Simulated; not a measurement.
# IrO6Ba2, a composed functional: a self-consistent calculation at fixed positions

Program: an electronic-structure code (development build), plane waves with its own PAW datasets. The cell is a crystal's, with a point defect. It was generated, and needn't be a real material.

## Input

Lengths are in Å, energies in eV and positions fractional. Keys for the starting density, mixing and convergence are left out.

```yaml
crystal:
  lattice:
    - [0.002107, 4.210868, 4.189582]
    - [4.16097, 0.029858, 4.161832]
    - [4.197484, 4.219632, -0.006657]
  atoms:
    - { symbol: Ir, position: [0.990525, 0.002662, 0.026187] }
    - { symbol: O, position: [0.791166, 0.250035, 0.183353] }
    - { symbol: O, position: [0.254085, 0.757666, 0.196699] }
    - { symbol: O, position: [0.225698, 0.796955, 0.771762] }
    - { symbol: O, position: [0.784364, 0.230018, 0.765384] }
    - { symbol: O, position: [0.230844, 0.19424, 0.76629] }
    - { symbol: O, position: [0.718834, 0.766252, 0.289462] }
    - { symbol: Ba, position: [0.275595, 0.222302, 0.268001] }
    - { symbol: Ba, position: [0.754831, 0.767888, 0.713267] }
kpoints:
  mp_grid: { grid: [4, 4, 4], shift: [0.5, 0.5, 0.5] }
magnetization:
  spin_polarized: false
scf:
  occupations: { method: methfessel_paxton, width: 0.05 }
  lower_state_search: "off"
hamiltonian:
  pseudopotentials: { kind: paw }
  xc: { exchange: { rpbe: 0.15, slater: 0.85 }, correlation: pbe }
basis:
  ecutwfc: 420
```

## Result

- Free energy: -26435.4658 eV per cell, -2937.2740 eV per atom (its zero depends on the PAW datasets)
- Energy extrapolated to zero smearing: -26435.4662 eV per cell
- Valence electrons: 73
- k-points at the start of the run: 32
- Spin: not polarised

Electrons near each atom are the smooth valence density's integral over a sphere (radii in Å: Ir 1.40, O 0.95, Ba 1.40). The spheres may overlap, only waves up to 11 Å⁻¹ are summed, and the values aren't ionic charges.

| Atom | Electrons |
|---|---|
| Ir 1 | 17.46 |
| O 2 | 5.73 |
| O 3 | 5.58 |
| O 4 | 5.55 |
| O 5 | 5.51 |
| O 6 | 5.64 |
| O 7 | 5.44 |
| Ba 8 | 7.32 |
| Ba 9 | 7.32 |

Long-wave Fourier components of the smooth valence density, as its integral over the cell times exp(-iG·r), in electrons:

| h k l | d, Å | Re | Im |
|---|---|---|---|
| 0 0 1 | 4.853 | 15.2 | -1.32 |
| 1 1 1 | 4.843 | 21.7 | -1.16 |
| 1 0 0 | 4.840 | 15.1 | 0.54 |
| 0 1 0 | 4.797 | 19.8 | 0.02 |
| 1 0 1 | 4.200 | 12.4 | -0.14 |
| 1 1 0 | 4.179 | 12.0 | -4.49 |
| 0 1 1 | 4.178 | 12.0 | -2.01 |
| 1 1 2 | 2.976 | 8.30 | -4.82 |
| 2 1 1 | 2.970 | 8.15 | -3.78 |
| 1 0 -1 | 2.967 | 8.34 | -2.35 |
| 0 1 -1 | 2.955 | 7.31 | -3.16 |
| 1 -1 0 | 2.949 | 7.65 | 0.79 |
| 1 2 1 | 2.942 | 9.05 | -0.54 |
| 2 1 2 | 2.538 | 6.71 | -1.70 |

This state isn't known to be the ground state.
